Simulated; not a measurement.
# Cs3In6Rb, PBE: a self-consistent calculation at fixed positions

Program: an electronic-structure code (development build), plane waves with its own PAW datasets. The cell is a crystal's, with a point defect. It was generated, and needn't be a real material.

## Input

Lengths are in Å, energies in eV and positions fractional. Keys for the starting density, mixing and convergence are left out.

```yaml
crystal:
  lattice:
    - [0.206924, 7.013984, -0.003604]
    - [7.002463, 0.206924, -0.016891]
    - [3.624875, 3.61476, -8.413704]
  atoms:
    - { symbol: Cs, position: [0.234916, 0.754091, 0.498901] }
    - { symbol: In, position: [0.981299, 0.296375, 0.01479] }
    - { symbol: In, position: [0.70844, 0.0014, 0.9869] }
    - { symbol: In, position: [0.98487, 0.694119, 0.012766] }
    - { symbol: In, position: [0.287989, 0.99578, 0.004236] }
    - { symbol: In, position: [0.133603, 0.134916, 0.71652] }
    - { symbol: In, position: [0.868531, 0.863172, 0.262523] }
    - { symbol: Cs, position: [0.388054, 0.382989, 0.227471] }
    - { symbol: Cs, position: [0.6036, 0.622089, 0.771595] }
    - { symbol: Rb, position: [0.74613, 0.239566, 0.495915] }
kpoints:
  mp_grid: { grid: [3, 3, 2], shift: [0.5, 0.0, 0.5] }
magnetization:
  spin_polarized: false
scf:
  occupations: { method: fermi_dirac }
  lower_state_search: "off"
hamiltonian:
  pseudopotentials: { kind: paw }
  xc: pbe
basis:
  ecutwfc: 420
```

## Result

- Free energy: -53868.1283 eV per cell, -5386.8128 eV per atom (its zero depends on the PAW datasets)
- Energy extrapolated to zero smearing: -53868.0954 eV per cell
- Valence electrons: 114
- k-points at the start of the run: 9
- Spin: not polarised

Electrons near each atom are the smooth valence density's integral over a sphere (radii in Å: Cs 1.40, In 1.40, Rb 1.40). The spheres may overlap, only waves up to 11 Å⁻¹ are summed, and the values aren't ionic charges.

| Atom | Electrons |
|---|---|
| Cs 1 | 6.68 |
| In 2 | 11.47 |
| In 3 | 11.47 |
| In 4 | 11.50 |
| In 5 | 11.45 |
| In 6 | 11.38 |
| In 7 | 11.45 |
| Cs 8 | 6.69 |
| Cs 9 | 6.68 |
| Rb 10 | 7.45 |

Long-wave Fourier components of the smooth valence density, as its integral over the cell times exp(-iG·r), in electrons:

| h k l | d, Å | Re | Im |
|---|---|---|---|
| 0 0 1 | 8.403 | 31.1 | -1.88 |
| 1 0 1 | 6.468 | 20.2 | 0.23 |
| 0 1 1 | 6.468 | 18.9 | 2.89 |
| 1 0 0 | 6.464 | 22.2 | 2.48 |
| 0 1 0 | 6.446 | 21.3 | -0.23 |
| 1 1 1 | 5.102 | 8.03 | -0.27 |
| 1 -1 0 | 4.809 | 7.67 | -0.73 |
| 0 1 2 | 4.383 | 2.51 | -0.90 |
| 1 0 2 | 4.377 | 1.82 | -2.85 |
| 1 0 -1 | 4.373 | 3.72 | 4.28 |
| 1 1 2 | 4.369 | -4.06 | 0.52 |
| 0 1 -1 | 4.362 | 2.29 | 0.60 |
| 1 1 0 | 4.353 | -0.54 | 0.00 |
| 0 0 2 | 4.202 | 20.9 | -4.30 |

This state isn't known to be the ground state.
